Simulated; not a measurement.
# PtSnHfPb2Br2Ca2, PBE: a self-consistent calculation at fixed positions

Program: an electronic-structure code (development build), plane waves with its own PAW datasets. The cell is a stack of two films. It was generated, and needn't be a real material.

## Input

Lengths are in Å, energies in eV and positions fractional. Keys for the starting density, mixing and convergence are left out.

```yaml
crystal:
  lattice:
    - [4.444332, 0.073046, -0.035799]
    - [-0.073046, -4.414759, 0.020461]
    - [-0.094155, -0.053814, 11.880215]
  atoms:
    - { symbol: Pt, position: [0.289567, 0.866454, 0.199754] }
    - { symbol: Sn, position: [0.798724, 0.348512, 0.203896] }
    - { symbol: Hf, position: [0.783308, 0.857606, 0.070987] }
    - { symbol: Pb, position: [0.776484, 0.951361, 0.767927] }
    - { symbol: Pb, position: [0.269817, 0.464465, 0.504537] }
    - { symbol: Br, position: [0.76715, 0.958142, 0.39681] }
    - { symbol: Br, position: [0.298588, 0.458971, 0.877697] }
    - { symbol: Ca, position: [0.760588, 0.452239, 0.63132] }
    - { symbol: Ca, position: [0.256448, 0.949507, 0.639787] }
kpoints:
  mp_grid: { grid: [4, 4, 2], shift: [0.0, 0.0, 0.5] }
magnetization:
  spin_polarized: false
scf:
  occupations: { method: fermi_dirac }
  lower_state_search: "off"
hamiltonian:
  pseudopotentials: { kind: paw }
  xc: pbe
basis:
  ecutwfc: 420
```

## Result

- Free energy: -67276.1524 eV per cell, -7475.1280 eV per atom (its zero depends on the PAW datasets)
- Energy extrapolated to zero smearing: -67276.0251 eV per cell
- Valence electrons: 120
- k-points at the start of the run: 16
- Spin: not polarised

Electrons near each atom are the smooth valence density's integral over a sphere (radii in Å: Pt 1.40, Sn 1.40, Hf 1.40, Pb 1.40, Br 1.40, Ca 1.40). The spheres may overlap, only waves up to 11 Å⁻¹ are summed, and the values aren't ionic charges.

| Atom | Electrons |
|---|---|
| Pt 1 | 16.87 |
| Sn 2 | 12.30 |
| Hf 3 | 23.92 |
| Pb 4 | 12.31 |
| Pb 5 | 12.30 |
| Br 6 | 5.99 |
| Br 7 | 5.96 |
| Ca 8 | 8.98 |
| Ca 9 | 8.98 |

Long-wave Fourier components of the smooth valence density, as its integral over the cell times exp(-iG·r), in electrons:

| h k l | d, Å | Re | Im |
|---|---|---|---|
| 0 0 1 | 11.879 | 7.06 | -11.7 |
| 0 0 2 | 5.939 | -8.48 | -37.3 |
| 1 0 0 | 4.442 | 3.78 | 17.0 |
| 0 1 0 | 4.413 | 16.2 | 19.2 |
| 1 0 -1 | 4.182 | 1.82 | 21.9 |
| 0 1 1 | 4.149 | 24.3 | 11.1 |
| 1 0 1 | 4.139 | 5.43 | 19.7 |
| 0 1 -1 | 4.125 | 10.1 | 20.8 |
| 0 0 3 | 3.960 | -16.5 | -6.73 |
| 1 0 -2 | 3.584 | -9.82 | 1.69 |
| 0 1 2 | 3.557 | 1.16 | -5.41 |
| 1 0 2 | 3.531 | 10.0 | -4.87 |
| 0 1 -2 | 3.527 | -23.5 | 12.6 |
| 1 -1 0 | 3.183 | 2.83 | 9.28 |

This state isn't known to be the ground state.
